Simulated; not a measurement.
# Ag3Tb3Ge3, PBE: a self-consistent calculation at fixed positions

Program: an electronic-structure code (development build), plane waves with its own PAW datasets. The cell is strained, with displaced atoms. It was generated, and needn't be a real material.

## Input

Lengths are in Å, energies in eV and positions fractional. Keys for the starting density, mixing and convergence are left out.

```yaml
crystal:
  lattice:
    - [6.945427, 0.04327, 0.221142]
    - [-3.435241, 5.997374, -0.278813]
    - [0.127992, -0.112438, 3.91577]
  atoms:
    - { symbol: Ag, position: [0.992592, 0.004556, 0.982026] }
    - { symbol: Tb, position: [0.604326, 0.005087, 0.018341] }
    - { symbol: Tb, position: [0.409527, 0.411002, 0.983614] }
    - { symbol: Tb, position: [0.999246, 0.576111, 0.988867] }
    - { symbol: Ge, position: [0.231452, 0.999408, 0.510301] }
    - { symbol: Ge, position: [0.755241, 0.770102, 0.502721] }
    - { symbol: Ge, position: [0.985399, 0.243909, 0.486987] }
    - { symbol: Ag, position: [0.343637, 0.677437, 0.514522] }
    - { symbol: Ag, position: [0.674962, 0.338857, 0.521206] }
kpoints:
  mp_grid: { grid: [3, 3, 5], shift: [0.5, 0.5, 0.5] }
magnetization:
  spin_polarized: false
scf:
  occupations: { method: fermi_dirac }
  lower_state_search: "off"
hamiltonian:
  pseudopotentials: { kind: paw }
  xc: pbe
basis:
  ecutwfc: 420
```

## Result

- Free energy: -65473.9469 eV per cell, -7274.8830 eV per atom (its zero depends on the PAW datasets)
- Energy extrapolated to zero smearing: -65472.7662 eV per cell
- Valence electrons: 156
- k-points at the start of the run: 23
- Spin: not polarised

Electrons near each atom are the smooth valence density's integral over a sphere (radii in Å: Ag 1.40, Tb 1.40, Ge 1.40). The spheres may overlap, only waves up to 11 Å⁻¹ are summed, and the values aren't ionic charges.

| Atom | Electrons |
|---|---|
| Ag 1 | 18.63 |
| Tb 2 | 17.14 |
| Tb 3 | 17.09 |
| Tb 4 | 17.08 |
| Ge 5 | 13.09 |
| Ge 6 | 13.16 |
| Ge 7 | 13.20 |
| Ag 8 | 18.43 |
| Ag 9 | 18.47 |

Long-wave Fourier components of the smooth valence density, as its integral over the cell times exp(-iG·r), in electrons:

| h k l | d, Å | Re | Im |
|---|---|---|---|
| 1 0 0 | 6.046 | 3.75 | 4.28 |
| 0 1 0 | 6.011 | 3.02 | -1.37 |
| 1 -1 0 | 5.967 | 1.42 | 4.75 |
| 0 0 1 | 3.905 | -6.32 | 5.79 |
| 1 1 0 | 3.493 | 17.7 | 3.89 |
| 2 -1 0 | 3.467 | 10.5 | -7.19 |
| 1 -2 0 | 3.447 | 20.0 | 6.37 |
| 1 -1 1 | 3.402 | 10.7 | 3.47 |
| 0 1 -1 | 3.364 | 5.64 | 0.30 |
| 1 0 1 | 3.323 | 8.87 | 0.03 |
| 1 0 -1 | 3.239 | 5.79 | -0.36 |
| 0 1 1 | 3.192 | 4.87 | -4.88 |
| 1 -1 -1 | 3.148 | 4.29 | -0.49 |
| 2 0 0 | 3.023 | 10.2 | 2.21 |

This state isn't known to be the ground state.
